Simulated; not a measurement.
# TiS2Li, LDA: a self-consistent calculation at fixed positions

Program: an electronic-structure code (development build), plane waves with its own PAW datasets. The cell is strained, with displaced atoms. It was generated, and needn't be a real material.

## Input

Lengths are in Å, energies in eV and positions fractional. Keys for the starting density, mixing and convergence are left out.

```yaml
crystal:
  lattice:
    - [3.330055, 0.006187, 0.003028]
    - [-1.659669, 2.878618, -0.009151]
    - [0.005064, -0.014747, 5.586651]
  atoms:
    - { symbol: Ti, position: [0.980881, 0.985549, 5.3e-05], spin: 1, spin_axis: [1.0, 0.0, 0.0] }
    - { symbol: S, position: [0.290213, 0.614557, 0.236804] }
    - { symbol: S, position: [0.656171, 0.350984, 0.738615] }
    - { symbol: Li, position: [0.070428, 0.04499, 0.497521] }
kpoints:
  mp_grid: { grid: [6, 6, 3], shift: [0.5, 0.5, 0.0] }
magnetization:
  noncollinear: true
  spin_orbit: false
  spin_spiral: { q: [0.0, 0.0, 0.5] }
scf:
  occupations: { method: fermi_dirac, width: 0.0265 }
hamiltonian:
  pseudopotentials: { kind: paw }
  xc: lda
basis:
  ecutwfc: 420
```

## Result

- Free energy: -4396.7576 eV per cell, -1099.1894 eV per atom (its zero depends on the PAW datasets)
- Energy extrapolated to zero smearing: -4396.7557 eV per cell
- Valence electrons: 27
- k-points at the start of the run: 54
- Spin: spinor wavefunctions, with every site's spin moment under 0.01 μB

Electrons near each atom are the smooth valence density's integral over a sphere (radii in Å: Ti 1.40, S 1.32, Li 1.40). The spheres may overlap, only waves up to 11 Å⁻¹ are summed, and the values aren't ionic charges.

| Atom | Electrons |
|---|---|
| Ti 1 | 11.47 |
| S 2 | 5.65 |
| S 3 | 5.57 |
| Li 4 | 3.57 |

Long-wave Fourier components of the smooth valence density, as its integral over the cell times exp(-iG·r), in electrons:

| h k l | d, Å | Re | Im |
|---|---|---|---|
| 0 0 1 | 5.587 | 7.67 | -0.03 |
| 1 0 0 | 2.888 | 6.73 | -0.31 |
| 0 1 0 | 2.882 | 5.49 | -0.26 |
| 1 -1 0 | 2.879 | 6.97 | -0.21 |
| 0 0 2 | 2.793 | 4.02 | -0.69 |
| 1 0 -1 | 2.567 | 8.31 | 1.88 |
| 0 1 -1 | 2.567 | 1.83 | 1.00 |
| 1 0 1 | 2.564 | 1.33 | 0.61 |
| 1 -1 1 | 2.563 | 8.17 | 0.93 |
| 0 1 1 | 2.555 | 7.38 | 1.57 |
| 1 -1 -1 | 2.555 | 1.11 | 0.55 |
| 0 1 -2 | 2.011 | 7.32 | -0.07 |
| 1 -1 2 | 2.009 | 6.98 | 0.09 |
| 1 0 -2 | 2.009 | 6.85 | -0.09 |

This state isn't known to be the ground state.
